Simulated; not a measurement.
# Gd4Si4, r2SCAN: a self-consistent calculation at fixed positions

Program: an electronic-structure code (development build), plane waves with its own PAW datasets. The cell is strained, with displaced atoms. It was generated, and needn't be a real material.

## Input

Lengths are in Å, energies in eV and positions fractional. Keys for the starting density, mixing and convergence are left out.

```yaml
crystal:
  lattice:
    - [8.097294, 0.045452, -0.054789]
    - [0.021994, 4.013063, 0.03163]
    - [-0.039534, 0.047167, 5.880105]
  atoms:
    - { symbol: Gd, position: [0.181981, 0.221004, 0.424604], spin: 7.0 }
    - { symbol: Gd, position: [0.317001, 0.712013, 0.86542], spin: 7.0 }
    - { symbol: Gd, position: [0.680508, 0.228743, 0.122268], spin: 7.0 }
    - { symbol: Gd, position: [0.788375, 0.723432, 0.626229], spin: 7.0 }
    - { symbol: Si, position: [0.523802, 0.272234, 0.620696] }
    - { symbol: Si, position: [0.937427, 0.745524, 0.088807] }
    - { symbol: Si, position: [0.031358, 0.199728, 0.829013] }
    - { symbol: Si, position: [0.444627, 0.770051, 0.368446] }
kpoints:
  mp_grid: { grid: [3, 5, 3], shift: [0.0, 0.0, 0.5] }
magnetization:
  spin_polarized: true
scf:
  occupations: { method: fermi_dirac, width: 0.1288 }
hamiltonian:
  pseudopotentials: { kind: paw }
  xc: r2scan
basis:
  ecutwfc: 500
```

## Result

- Free energy: -39946.6530 eV per cell, -4993.3316 eV per atom (its zero depends on the PAW datasets)
- Energy extrapolated to zero smearing: -39946.5331 eV per cell
- Valence electrons: 88
- k-points at the start of the run: 23
- Spin: collinear
- Total spin moment of the cell: about 30.1 μB

Electrons near each atom are the smooth valence density's integral over a sphere (radii in Å: Gd 1.40, Si 1.40). The spheres may overlap, only waves up to 11 Å⁻¹ are summed, and the values aren't ionic charges. The spin moments are the program's own, from other spheres that don't overlap.

| Atom | Electrons | Spin moment, μB |
|---|---|---|
| Gd 1 | 15.75 | 7.11 |
| Gd 2 | 15.71 | 7.16 |
| Gd 3 | 15.69 | 7.16 |
| Gd 4 | 15.73 | 7.14 |
| Si 5 | 3.43 | -0.06 |
| Si 6 | 3.28 | -0.04 |
| Si 7 | 3.35 | -0.06 |
| Si 8 | 3.36 | -0.06 |

Long-wave Fourier components of the smooth valence density, as its integral over the cell times exp(-iG·r), in electrons:

| h k l | d, Å | Re | Im |
|---|---|---|---|
| 1 0 0 | 8.096 | -3.00 | 0.88 |
| 0 0 1 | 5.879 | -3.44 | 5.64 |
| 1 0 -1 | 4.788 | -12.1 | 2.83 |
| 1 0 1 | 4.727 | -6.17 | 3.88 |
| 2 0 0 | 4.048 | -29.9 | -2.62 |
| 0 1 0 | 4.013 | -0.56 | -0.09 |
| 1 1 0 | 3.611 | 0.46 | -1.87 |
| 1 -1 0 | 3.579 | 2.43 | 1.58 |
| 2 0 -1 | 3.356 | 21.2 | 7.20 |
| 0 1 1 | 3.339 | -25.9 | -3.19 |
| 2 0 1 | 3.313 | -14.7 | -0.03 |
| 0 1 -1 | 3.290 | 23.7 | 7.13 |
| 1 1 1 | 3.089 | 29.8 | 6.53 |
| 1 -1 -1 | 3.085 | -25.0 | -1.38 |

This state isn't known to be the ground state.
